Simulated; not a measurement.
# Rb2Cl6Mn, r2SCAN +U: a self-consistent calculation at fixed positions

Program: an electronic-structure code (development build), plane waves with its own PAW datasets. The cell matches entry 1526814 of the Crystallography Open Database, at 1.021 times its volume per atom.

## Input

Lengths are in Å, energies in eV and positions fractional. Keys for the starting density, mixing and convergence are left out.

```yaml
crystal:
  lattice:
    - [0.0, 4.953769, 4.953769]
    - [4.953769, 0.0, 4.953769]
    - [4.953769, 4.953769, 0.0]
  atoms:
    - { symbol: Rb, position: [0.25, 0.25, 0.25] }
    - { symbol: Rb, position: [0.75, 0.75, 0.75] }
    - { symbol: Cl, position: [0.768, 0.232, 0.232] }
    - { symbol: Cl, position: [0.232, 0.768, 0.232] }
    - { symbol: Cl, position: [0.232, 0.768, 0.768] }
    - { symbol: Cl, position: [0.768, 0.232, 0.768] }
    - { symbol: Cl, position: [0.232, 0.232, 0.768] }
    - { symbol: Cl, position: [0.768, 0.768, 0.232] }
    - { symbol: Mn, position: [0.0, 0.0, 0.0], spin: -1.0 }
kpoints:
  mp_grid: { grid: [3, 3, 3], shift: [0.0, 0.0, 0.0] }
magnetization:
  spin_polarized: true
scf:
  occupations: { method: fermi_dirac }
hamiltonian:
  pseudopotentials: { kind: paw }
  xc: r2scan
  hubbard:
    projectors: all-electron-ortho-atomic
    sites:
      - { species: Mn, l: d, u_eff: 4.24 }
      - { species: Cl, l: p, u_eff: 0.0 }
    v: [{ species: [Mn, Cl], l: [d, p], v: 0.81, r_cut: 2.758 }]
basis:
  ecutwfc: 500
```

## Result

- Free energy: -16975.2000 eV per cell, -1886.1333 eV per atom (its zero depends on the PAW datasets)
- Valence electrons: 75
- Spin: collinear
- Total spin moment of the cell: about -3.0 μB

Electrons near each atom are the smooth valence density's integral over a sphere (radii in Å: Rb 1.40, Cl 1.28, Mn 1.40). The spheres may overlap, only waves up to 11 Å⁻¹ are summed, and the values aren't ionic charges. The spin moments are the program's own, from other spheres that don't overlap.

| Atom | Electrons | Spin moment, μB |
|---|---|---|
| Rb 1 | 7.45 | 0.00 |
| Rb 2 | 7.45 | 0.00 |
| Cl 3 | 6.22 | 0.08 |
| Cl 4 | 6.22 | 0.08 |
| Cl 5 | 6.22 | 0.08 |
| Cl 6 | 6.22 | 0.08 |
| Cl 7 | 6.22 | 0.08 |
| Cl 8 | 6.22 | 0.08 |
| Mn 9 | 14.54 | -3.32 |

Long-wave Fourier components of the smooth valence density, as its integral over the cell times exp(-iG·r), in electrons:

| h k l | d, Å | Re | Im |
|---|---|---|---|
| 0 0 1 | 5.720 | 17.1 | 0.00 |
| 0 1 0 | 5.720 | 17.1 | 0.00 |
| 1 0 0 | 5.720 | 17.1 | 0.00 |
| 1 1 1 | 5.720 | 17.1 | 0.00 |
| 0 1 1 | 4.954 | 10.9 | 0.00 |
| 1 0 1 | 4.954 | 10.9 | 0.00 |
| 1 1 0 | 4.954 | 10.9 | 0.00 |
| 0 1 -1 | 3.503 | 12.8 | 0.00 |
| 1 0 -1 | 3.503 | 12.8 | 0.00 |
| 1 1 2 | 3.503 | 12.8 | 0.00 |
| 1 -1 0 | 3.503 | 12.8 | 0.00 |
| 1 2 1 | 3.503 | 12.8 | 0.00 |
| 2 1 1 | 3.503 | 12.8 | 0.00 |
| 0 1 2 | 2.987 | 9.36 | 0.00 |

This state isn't known to be the ground state.
